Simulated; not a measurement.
# MnAgF3, PBE: a self-consistent calculation at fixed positions

Program: an electronic-structure code (development build), plane waves with its own PAW datasets. The cell is a known structure type with other elements put in, at an estimated volume. It was generated, and needn't be a real material.

## Input

Lengths are in Å, energies in eV and positions fractional. Keys for the starting density, mixing and convergence are left out.

```yaml
crystal:
  lattice:
    - [3.854312, 0.0, 0.0]
    - [0.0, 3.854312, 0.0]
    - [0.0, 0.0, 3.854312]
  atoms:
    - { symbol: Mn, position: [0.5, 0.5, 0.5] }
    - { symbol: Ag, position: [0.0, 0.0, 0.0] }
    - { symbol: F, position: [0.5, 0.5, 0.0] }
    - { symbol: F, position: [0.0, 0.5, 0.5] }
    - { symbol: F, position: [0.5, 0.0, 0.5] }
kpoints:
  mp_grid: { grid: [5, 5, 5], shift: [0.0, 0.0, 0.0] }
magnetization:
  spin_polarized: false
scf:
  occupations: { method: methfessel_paxton, width: 0.2874 }
  lower_state_search: "off"
hamiltonian:
  pseudopotentials: { kind: paw }
  xc: pbe
basis:
  ecutwfc: 420
```

## Result

- Free energy: -13912.1905 eV per cell, -2782.4381 eV per atom (its zero depends on the PAW datasets)
- Energy extrapolated to zero smearing: -13912.1841 eV per cell
- Valence electrons: 55
- k-points at the start of the run: 10
- Spin: not polarised

Electrons near each atom are the smooth valence density's integral over a sphere (radii in Å: Mn 1.40, Ag 1.40, F 0.96). The spheres may overlap, only waves up to 11 Å⁻¹ are summed, and the values aren't ionic charges.

| Atom | Electrons |
|---|---|
| Mn 1 | 15.44 |
| Ag 2 | 17.78 |
| F 3 | 6.75 |
| F 4 | 6.75 |
| F 5 | 6.75 |

Long-wave Fourier components of the smooth valence density, as the integral over the cell of the density times exp(-iG·r), in electrons:

| h k l | d, Å | Re | Im |
|---|---|---|---|
| 0 0 1 | 3.854 | -3.08 | 0.00 |
| 0 1 0 | 3.854 | -3.08 | 0.00 |
| 1 0 0 | 3.854 | -3.08 | 0.00 |
| 0 1 1 | 2.725 | 16.4 | 0.00 |
| 0 1 -1 | 2.725 | 16.4 | 0.00 |
| 1 0 1 | 2.725 | 16.4 | 0.00 |
| 1 0 -1 | 2.725 | 16.4 | 0.00 |
| 1 1 0 | 2.725 | 16.4 | 0.00 |
| 1 -1 0 | 2.725 | 16.4 | 0.00 |
| 1 1 1 | 2.225 | 14.6 | 0.00 |
| 1 1 -1 | 2.225 | 14.6 | 0.00 |
| 1 -1 1 | 2.225 | 14.6 | 0.00 |
| 1 -1 -1 | 2.225 | 14.6 | 0.00 |
| 0 0 2 | 1.927 | 26.8 | 0.00 |

This state isn't known to be the ground state. Spin polarisation was switched off, and a magnetic state may lie much lower.
